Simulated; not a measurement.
# K2NaF6Mo, r2SCAN: a self-consistent calculation at fixed positions

Program: an electronic-structure code (development build), plane waves with its own PAW datasets. The cell is a slab in vacuum. It was generated, and needn't be a real material.

## Input

Lengths are in Å, energies in eV and positions fractional. Keys for the starting density, mixing and convergence are left out.

```yaml
crystal:
  lattice:
    - [5.977976, 0.0, 0.0]
    - [-3.036584, 9.94419, 0.0]
    - [0.0, 0.0, 18.79880304]
  atoms:
    - { symbol: K, position: [0.330796, 0.087488, 0.47851706] }
    - { symbol: K, position: [0.991935, 0.361863, 0.54784355] }
    - { symbol: Na, position: [0.525391, 0.457109, 0.45215645] }
    - { symbol: F, position: [0.454888, 0.358608, 0.54593692] }
    - { symbol: F, position: [0.979055, 0.862258, 0.54624484] }
    - { symbol: F, position: [0.847472, 0.090113, 0.47429882] }
    - { symbol: F, position: [0.363126, 0.608251, 0.48005283] }
    - { symbol: F, position: [0.466878, 0.864274, 0.54561081] }
    - { symbol: F, position: [0.882848, 0.585157, 0.47419416] }
    - { symbol: Mo, position: [0.154666, 0.730987, 0.50421787] }
kpoints:
  mp_grid: { grid: [3, 2, 1], shift: [0.0, 0.0, 0.0] }
magnetization:
  spin_polarized: false
scf:
  occupations: { method: methfessel_paxton, width: 0.0118 }
  lower_state_search: "off"
hamiltonian:
  pseudopotentials: { kind: paw }
  xc: r2scan
efield:
  axis: 3
  dipole_correction: true
basis:
  ecutwfc: 500
```

## Result

- Free energy: -14402.5979 eV per cell, -1440.2598 eV per atom (its zero depends on the PAW datasets)
- Energy extrapolated to zero smearing: -14402.5974 eV per cell
- Valence electrons: 83
- k-points at the start of the run: 4
- Spin: not polarised

Electrons near each atom are the smooth valence density's integral over a sphere (radii in Å: K 1.40, Na 1.40, F 0.96, Mo 1.40). The spheres may overlap, only waves up to 11 Å⁻¹ are summed, and the values aren't ionic charges.

| Atom | Electrons |
|---|---|
| K 1 | 7.78 |
| K 2 | 7.78 |
| Na 3 | 8.50 |
| F 4 | 6.70 |
| F 5 | 6.62 |
| F 6 | 6.64 |
| F 7 | 6.71 |
| F 8 | 6.62 |
| F 9 | 6.74 |
| Mo 10 | 12.28 |

Long-wave Fourier components of the smooth valence density, as the integral over the cell of the density times exp(-iG·r), in electrons:

| h k l | d, Å | Re | Im |
|---|---|---|---|
| 0 0 1 | 18.799 | -80.1 | 2.15 |
| 0 1 0 | 9.944 | -8.48 | 9.27 |
| 0 0 2 | 9.399 | 72.0 | -3.72 |
| 0 1 1 | 8.790 | 7.42 | -7.47 |
| 0 1 -1 | 8.790 | 8.73 | -11.1 |
| 0 1 2 | 6.831 | -5.64 | 5.81 |
| 0 1 -2 | 6.831 | -8.22 | 12.7 |
| 0 0 3 | 6.266 | -59.8 | 4.27 |
| 1 -1 0 | 5.732 | -3.61 | -7.42 |
| 1 0 0 | 5.717 | 0.30 | -11.3 |
| 1 -1 1 | 5.483 | 2.71 | 5.23 |
| 1 -1 -1 | 5.483 | 4.81 | 9.19 |
| 1 0 1 | 5.470 | 0.92 | 13.3 |
| 1 0 -1 | 5.470 | -1.81 | 8.94 |

This state isn't known to be the ground state.
